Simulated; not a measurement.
# Mg4W4O16, r2SCAN: a self-consistent calculation at fixed positions

Program: an electronic-structure code (development build), plane waves with its own PAW datasets. The cell is disordered. It was generated, and needn't be a real material.

## Input

Lengths are in Å, energies in eV and positions fractional. Keys for the starting density, mixing and convergence are left out.

```yaml
crystal:
  lattice:
    - [5.814247, -0.179334, 0.056668]
    - [-0.48736, 7.398465, 1.362356]
    - [0.251352, -0.913465, 6.344032]
  atoms:
    - { symbol: Mg, position: [0.754263, 0.060524, 0.981647] }
    - { symbol: Mg, position: [0.428689, 0.844558, 0.633826] }
    - { symbol: Mg, position: [0.86347, 0.339767, 0.685506] }
    - { symbol: Mg, position: [0.275501, 0.31569, 0.302984] }
    - { symbol: W, position: [0.89058, 0.521394, 0.274791], spin: 1.0 }
    - { symbol: W, position: [0.304151, 0.260942, 0.867691], spin: 1.0 }
    - { symbol: W, position: [0.013132, 0.006136, 0.591792], spin: -1.0 }
    - { symbol: W, position: [0.946905, 0.680142, 0.847764], spin: -1.0 }
    - { symbol: O, position: [0.684898, 0.349874, 0.010825] }
    - { symbol: O, position: [0.402187, 0.564996, 0.758486] }
    - { symbol: O, position: [0.279463, 0.566726, 0.488657] }
    - { symbol: O, position: [0.897161, 0.215071, 0.356042] }
    - { symbol: O, position: [0.923301, 0.921868, 0.244472] }
    - { symbol: O, position: [0.321062, 0.018159, 0.321024] }
    - { symbol: O, position: [0.400762, 0.135319, 0.546604] }
    - { symbol: O, position: [0.131953, 0.750912, 0.424816] }
    - { symbol: O, position: [0.558933, 0.548045, 0.068988] }
    - { symbol: O, position: [0.480795, 0.420946, 0.568059] }
    - { symbol: O, position: [0.317568, 0.656749, 0.995593] }
    - { symbol: O, position: [0.625603, 0.281772, 0.416563] }
    - { symbol: O, position: [0.16535, 0.007561, 0.081037] }
    - { symbol: O, position: [0.593692, 0.631563, 0.473589] }
    - { symbol: O, position: [0.657513, 0.059222, 0.45732] }
    - { symbol: O, position: [0.136054, 0.78158, 0.151585] }
kpoints:
  mp_grid: { grid: [3, 3, 3], shift: [0.0, 0.0, 0.0] }
magnetization:
  spin_polarized: true
scf:
  occupations: { method: tetrahedron }
hamiltonian:
  pseudopotentials: { kind: paw }
  xc: r2scan
basis:
  ecutwfc: 500
```

## Result

- Free energy: -58327.8147 eV per cell, -2430.3256 eV per atom (its zero depends on the PAW datasets)
- Valence electrons: 192
- k-points at the start of the run: 14
- Spin: collinear
- Total spin moment of the cell: about 0.1 μB

Electrons near each atom are the smooth valence density's integral over a sphere (radii in Å: Mg 1.40, W 1.40, O 0.95). The spheres may overlap, only waves up to 11 Å⁻¹ are summed, and the values aren't ionic charges. The spin moments are the program's own, from other spheres that don't overlap.

| Atom | Electrons | Spin moment, μB |
|---|---|---|
| Mg 1 | 8.83 | 0.00 |
| Mg 2 | 9.03 | 0.00 |
| Mg 3 | 9.10 | -0.02 |
| Mg 4 | 9.14 | 0.02 |
| W 5 | 11.92 | 0.23 |
| W 6 | 11.96 | 1.23 |
| W 7 | 12.07 | 0.60 |
| W 8 | 11.95 | -1.54 |
| O 9 | 5.54 | -0.04 |
| O 10 | 5.54 | -0.13 |
| O 11 | 5.48 | 0.09 |
| O 12 | 5.61 | -0.02 |
| O 13 | 5.47 | -0.52 |
| O 14 | 5.48 | 0.15 |
| O 15 | 5.62 | 0.02 |
| O 16 | 5.51 | -0.09 |
| O 17 | 5.42 | -0.16 |
| O 18 | 5.62 | 0.25 |
| O 19 | 5.46 | 0.17 |
| O 20 | 5.62 | -0.17 |
| O 21 | 5.46 | -0.35 |
| O 22 | 5.48 | 0.57 |
| O 23 | 5.54 | -0.30 |
| O 24 | 5.48 | -0.26 |

Long-wave Fourier components of the smooth valence density, as its integral over the cell times exp(-iG·r), in electrons:

| h k l | d, Å | Re | Im |
|---|---|---|---|
| 0 1 0 | 7.499 | -5.36 | -8.51 |
| 0 0 1 | 6.400 | -18.2 | -2.81 |
| 1 0 0 | 5.783 | 4.50 | -8.66 |
| 0 1 1 | 4.971 | -7.67 | 4.03 |
| 1 -1 0 | 4.806 | 3.02 | -16.3 |
| 0 1 -1 | 4.771 | -4.41 | 7.53 |
| 1 0 1 | 4.417 | 9.21 | -6.16 |
| 1 1 0 | 4.382 | 23.0 | 7.15 |
| 1 0 -1 | 4.174 | 6.54 | 12.4 |
| 1 -1 1 | 3.882 | -5.28 | -2.32 |
| 1 -1 -1 | 3.806 | 16.2 | -6.78 |
| 0 2 0 | 3.750 | 3.35 | -8.69 |
| 1 1 1 | 3.735 | -0.85 | 7.96 |
| 1 1 -1 | 3.507 | -2.70 | 6.19 |

This state isn't known to be the ground state.
